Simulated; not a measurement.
# Ru4MgBr, LDA: a self-consistent calculation at fixed positions

Program: an electronic-structure code (development build), plane waves with its own PAW datasets. The cell is a known structure type with other elements put in, at an estimated volume. It was generated, and needn't be a real material.

## Input

Lengths are in Å, energies in eV and positions fractional. Keys for the starting density, mixing and convergence are left out.

```yaml
crystal:
  lattice:
    - [0.0, 3.626272, 3.626272]
    - [3.626272, 0.0, 3.626272]
    - [3.626272, 3.626272, 0.0]
  atoms:
    - { symbol: Ru, position: [0.625, 0.625, 0.625] }
    - { symbol: Ru, position: [0.125, 0.625, 0.625] }
    - { symbol: Ru, position: [0.625, 0.625, 0.125] }
    - { symbol: Ru, position: [0.625, 0.125, 0.625] }
    - { symbol: Mg, position: [0.0, 0.0, 0.0] }
    - { symbol: Br, position: [0.25, 0.25, 0.25] }
kpoints:
  mp_grid: { grid: [4, 4, 4], shift: [0.0, 0.0, 0.0] }
magnetization:
  spin_polarized: false
scf:
  occupations: { method: fermi_dirac }
  lower_state_search: "off"
hamiltonian:
  pseudopotentials: { kind: paw }
  xc: lda
basis:
  ecutwfc: 420
```

## Result

- Free energy: -27623.8177 eV per cell, -4603.9696 eV per atom (its zero depends on the PAW datasets)
- Energy extrapolated to zero smearing: -27623.6304 eV per cell
- Valence electrons: 81
- k-points at the start of the run: 8
- Spin: not polarised

Electrons near each atom are the smooth valence density's integral over a sphere (radii in Å: Ru 1.40, Mg 1.40, Br 1.40). The spheres may overlap, only waves up to 11 Å⁻¹ are summed, and the values aren't ionic charges.

| Atom | Electrons |
|---|---|
| Ru 1 | 15.37 |
| Ru 2 | 15.37 |
| Ru 3 | 15.37 |
| Ru 4 | 15.37 |
| Mg 5 | 9.01 |
| Br 6 | 6.02 |

Long-wave Fourier components of the smooth valence density, as its integral over the cell times exp(-iG·r), in electrons:

| h k l | d, Å | Re | Im |
|---|---|---|---|
| 0 1 0 | 4.187 | -9.09 | 12.9 |
| 1 0 0 | 4.187 | -9.09 | 12.9 |
| 0 0 1 | 4.187 | -9.09 | 12.9 |
| 1 1 1 | 4.187 | -9.09 | -12.9 |
| 0 1 1 | 3.626 | 3.99 | 0.00 |
| 1 0 1 | 3.626 | 3.99 | 0.00 |
| 1 1 0 | 3.626 | 3.99 | 0.00 |
| 1 -1 0 | 2.564 | 8.49 | 0.00 |
| 0 1 -1 | 2.564 | 8.49 | 0.00 |
| 1 0 -1 | 2.564 | 8.49 | 0.00 |
| 1 2 1 | 2.564 | 8.49 | 0.00 |
| 2 1 1 | 2.564 | 8.49 | 0.00 |
| 1 1 2 | 2.564 | 8.49 | 0.00 |
| 0 2 1 | 2.187 | 15.4 | 10.6 |

This state isn't known to be the ground state.
